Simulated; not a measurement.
# HGeSrAl, B3LYP: a self-consistent calculation at fixed positions

Program: an electronic-structure code (development build), plane waves with its own PAW datasets. The cell is a known structure type with other elements put in, at an estimated volume. It was generated, and needn't be a real material.

## Input

Lengths are in Å, energies in eV and positions fractional. Keys for the starting density, mixing and convergence are left out.

```yaml
crystal:
  lattice:
    - [2.088358, 3.617141, 0.0]
    - [-2.088358, 3.617141, 0.0]
    - [0.0, 0.0, 4.933895]
  atoms:
    - { symbol: H, position: [0.6667, 0.6666, 0.9067] }
    - { symbol: Ge, position: [0.3333, 0.3334, 0.4352] }
    - { symbol: Sr, position: [0.0, 0.0, 0.0] }
    - { symbol: Al, position: [0.6667, 0.6666, 0.5567] }
kpoints:
  mp_grid: { grid: [3, 3, 2], shift: [0, 0, 0] }
magnetization:
  spin_polarized: false
scf:
  occupations: { method: fermi_dirac }
hamiltonian:
  pseudopotentials: { kind: paw }
  xc: b3lyp
basis:
  ecutwfc: 420
```

## Result

The hybrid ran on the mesh above. Its free energy and density were then corrected to a 5×5×4 mesh, by adding the change that a BLYP run showed between the two meshes.

- Free energy: -8419.4409 eV per cell, -2104.8602 eV per atom (its zero depends on the PAW datasets)
- Valence electrons: 28
- k-points at the start of the run: 8
- Spin: not polarised

Electrons near each atom are the smooth valence density's integral over a sphere (radii in Å: H 0.66, Ge 1.40, Sr 1.40, Al 1.40). The spheres may overlap, only waves up to 11 Å⁻¹ are summed, and the values aren't ionic charges.

| Atom | Electrons |
|---|---|
| H 1 | 0.73 |
| Ge 2 | 13.24 |
| Sr 3 | 8.07 |
| Al 4 | 2.35 |

Long-wave Fourier components of the smooth valence density, as its integral over the cell times exp(-iG·r), in electrons:

| h k l | d, Å | Re | Im |
|---|---|---|---|
| 0 0 1 | 4.934 | -4.78 | -3.72 |
| 0 1 0 | 3.617 | -0.73 | -7.85 |
| 1 0 0 | 3.617 | -0.72 | -7.84 |
| 1 1 0 | 3.617 | -0.72 | 7.84 |
| 0 1 1 | 2.917 | 4.96 | 9.41 |
| 0 1 -1 | 2.917 | 12.6 | 6.19 |
| 1 0 1 | 2.917 | 4.96 | 9.41 |
| 1 0 -1 | 2.917 | 12.6 | 6.20 |
| 1 1 1 | 2.917 | 12.6 | -6.20 |
| 1 1 -1 | 2.917 | 4.96 | -9.41 |
| 0 0 2 | 2.467 | 9.76 | 6.73 |
| 1 2 0 | 2.088 | 10.5 | 0.00 |
| 1 -1 0 | 2.088 | 10.5 | 0.00 |
| 2 1 0 | 2.088 | 10.5 | 0.00 |

This state isn't known to be the ground state.
